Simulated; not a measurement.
# Ge3Pd3Mn3, a composed functional: a self-consistent calculation at fixed positions

Program: an electronic-structure code (development build), plane waves with its own PAW datasets. The cell is strained, with displaced atoms. It was generated, and needn't be a real material.

## Input

Lengths are in Å, energies in eV and positions fractional. Keys for the starting density, mixing and convergence are left out.

```yaml
crystal:
  lattice:
    - [3.384597, 5.90377, 0.013944]
    - [-3.501267, 5.971129, 0.011425]
    - [0.001358, 0.007892, 3.663458]
  atoms:
    - { symbol: Ge, position: [0.330721, 0.328979, 0.007867], spin: 0.0 }
    - { symbol: Ge, position: [0.661999, 0.664261, 0.983493], spin: 0.0 }
    - { symbol: Ge, position: [0.003819, 0.988851, 0.516167], spin: 0.0 }
    - { symbol: Pd, position: [0.262834, 0.742394, 0.979446], spin: 1.0 }
    - { symbol: Pd, position: [0.736906, 0.998353, 0.00899], spin: -1.0 }
    - { symbol: Pd, position: [0.985877, 0.255806, 0.987146], spin: 1.0 }
    - { symbol: Mn, position: [0.589703, 0.412615, 0.478728], spin: -4.5 }
    - { symbol: Mn, position: [0.408266, 0.017713, 0.500275], spin: 4.5 }
    - { symbol: Mn, position: [0.007283, 0.59339, 0.495745], spin: -4.5 }
kpoints:
  mp_grid: { grid: [3, 3, 5], shift: [0.0, 0.0, 0.0] }
magnetization:
  spin_polarized: true
scf:
  occupations: { method: fermi_dirac, width: 0.0253 }
hamiltonian:
  pseudopotentials: { kind: paw }
  xc:
    exchange: { pbe: { weight: 1.0, kappa: 0.622, mu: 0.1582 } }
    correlation: { pbe: 1.0 }
basis:
  ecutwfc: 420
```

## Result

- Free energy: -45189.2453 eV per cell, -5021.0273 eV per atom (its zero depends on the PAW datasets)
- Energy extrapolated to zero smearing: -45189.2400 eV per cell
- Valence electrons: 141
- k-points at the start of the run: 23
- Spin: collinear
- Total spin moment of the cell: about -10.4 μB

Electrons near each atom are the smooth valence density's integral over a sphere (radii in Å: Ge 1.40, Pd 1.40, Mn 1.40). The spheres may overlap, only waves up to 11 Å⁻¹ are summed, and the values aren't ionic charges. The spin moments are the program's own, from other spheres that don't overlap.

| Atom | Electrons | Spin moment, μB |
|---|---|---|
| Ge 1 | 13.08 | 0.14 |
| Ge 2 | 13.07 | 0.12 |
| Ge 3 | 13.24 | 0.07 |
| Pd 4 | 17.40 | 0.04 |
| Pd 5 | 17.39 | 0.02 |
| Pd 6 | 17.36 | 0.03 |
| Mn 7 | 13.99 | -3.64 |
| Mn 8 | 14.01 | -3.59 |
| Mn 9 | 13.97 | -3.60 |

Long-wave Fourier components of the smooth valence density, as its integral over the cell times exp(-iG·r), in electrons:

| h k l | d, Å | Re | Im |
|---|---|---|---|
| 0 1 0 | 6.007 | 5.43 | -0.30 |
| 1 1 0 | 5.937 | 5.89 | 1.17 |
| 1 0 0 | 5.906 | 3.95 | 0.07 |
| 0 0 1 | 3.663 | 16.0 | 1.89 |
| 1 2 0 | 3.461 | 0.42 | 8.01 |
| 1 -1 0 | 3.442 | 2.58 | 3.42 |
| 2 1 0 | 3.402 | 6.39 | -3.29 |
| 0 1 1 | 3.130 | -3.83 | 1.30 |
| 0 1 -1 | 3.126 | 1.25 | -1.48 |
| 1 1 1 | 3.124 | 2.44 | -1.37 |
| 1 0 1 | 3.117 | -1.00 | 4.26 |
| 1 1 -1 | 3.112 | -3.83 | -3.86 |
| 1 0 -1 | 3.109 | -4.23 | -0.74 |
| 0 2 0 | 3.004 | 6.88 | -1.71 |

This state isn't known to be the ground state.
